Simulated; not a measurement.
# PClBa2, r2SCAN: a self-consistent calculation at fixed positions

Program: an electronic-structure code (development build), plane waves with its own PAW datasets. The cell is strained, with displaced atoms. It was generated, and needn't be a real material.

## Input

Lengths are in Å, energies in eV and positions fractional. Keys for the starting density, mixing and convergence are left out.

```yaml
crystal:
  lattice:
    - [2.313403, 4.048843, -0.078791]
    - [-2.320175, 4.052753, 0.003797]
    - [-2.452919, 1.281441, 7.849588]
  atoms:
    - { symbol: P, position: [0.522053, 0.941831, 0.525251] }
    - { symbol: Cl, position: [0.03564, 0.913171, 0.017513] }
    - { symbol: Ba, position: [0.208984, 0.493073, 0.750664] }
    - { symbol: Ba, position: [0.711253, 0.540331, 0.260497] }
kpoints:
  mp_grid: { grid: [5, 5, 3], shift: [0.0, 0.5, 0.5] }
magnetization:
  spin_polarized: false
scf:
  occupations: { method: fermi_dirac, width: 0.0866 }
  lower_state_search: "off"
hamiltonian:
  pseudopotentials: { kind: paw }
  xc: r2scan
basis:
  ecutwfc: 500
```

## Result

- Free energy: -13778.9532 eV per cell, -3444.7383 eV per atom (its zero depends on the PAW datasets)
- Energy extrapolated to zero smearing: -13778.9531 eV per cell
- Valence electrons: 32
- k-points at the start of the run: 38
- Spin: not polarised

Electrons near each atom are the smooth valence density's integral over a sphere (radii in Å: P 1.39, Cl 1.28, Ba 1.40). The spheres may overlap, only waves up to 11 Å⁻¹ are summed, and the values aren't ionic charges.

| Atom | Electrons |
|---|---|
| P 1 | 4.37 |
| Cl 2 | 6.25 |
| Ba 3 | 7.36 |
| Ba 4 | 7.34 |

Long-wave Fourier components of the smooth valence density, as its integral over the cell times exp(-iG·r), in electrons:

| h k l | d, Å | Re | Im |
|---|---|---|---|
| 0 0 1 | 7.816 | 1.12 | 0.08 |
| 1 1 0 | 4.003 | 0.03 | 0.62 |
| 0 1 1 | 3.981 | 3.20 | 1.15 |
| 1 0 0 | 3.933 | 1.75 | -0.62 |
| 0 0 2 | 3.908 | -2.61 | -1.24 |
| 1 0 -1 | 3.847 | -1.91 | -3.28 |
| 1 1 1 | 3.807 | -2.15 | 0.12 |
| 0 1 0 | 3.782 | -2.95 | 4.45 |
| 1 1 -1 | 3.361 | 14.0 | 4.10 |
| 0 1 2 | 3.351 | 14.2 | 0.07 |
| 1 0 1 | 3.254 | 13.5 | -0.33 |
| 1 0 -2 | 3.112 | 2.14 | -0.23 |
| 1 1 2 | 3.038 | 3.23 | 0.63 |
| 0 1 -1 | 3.022 | 0.37 | 1.36 |

This state isn't known to be the ground state.
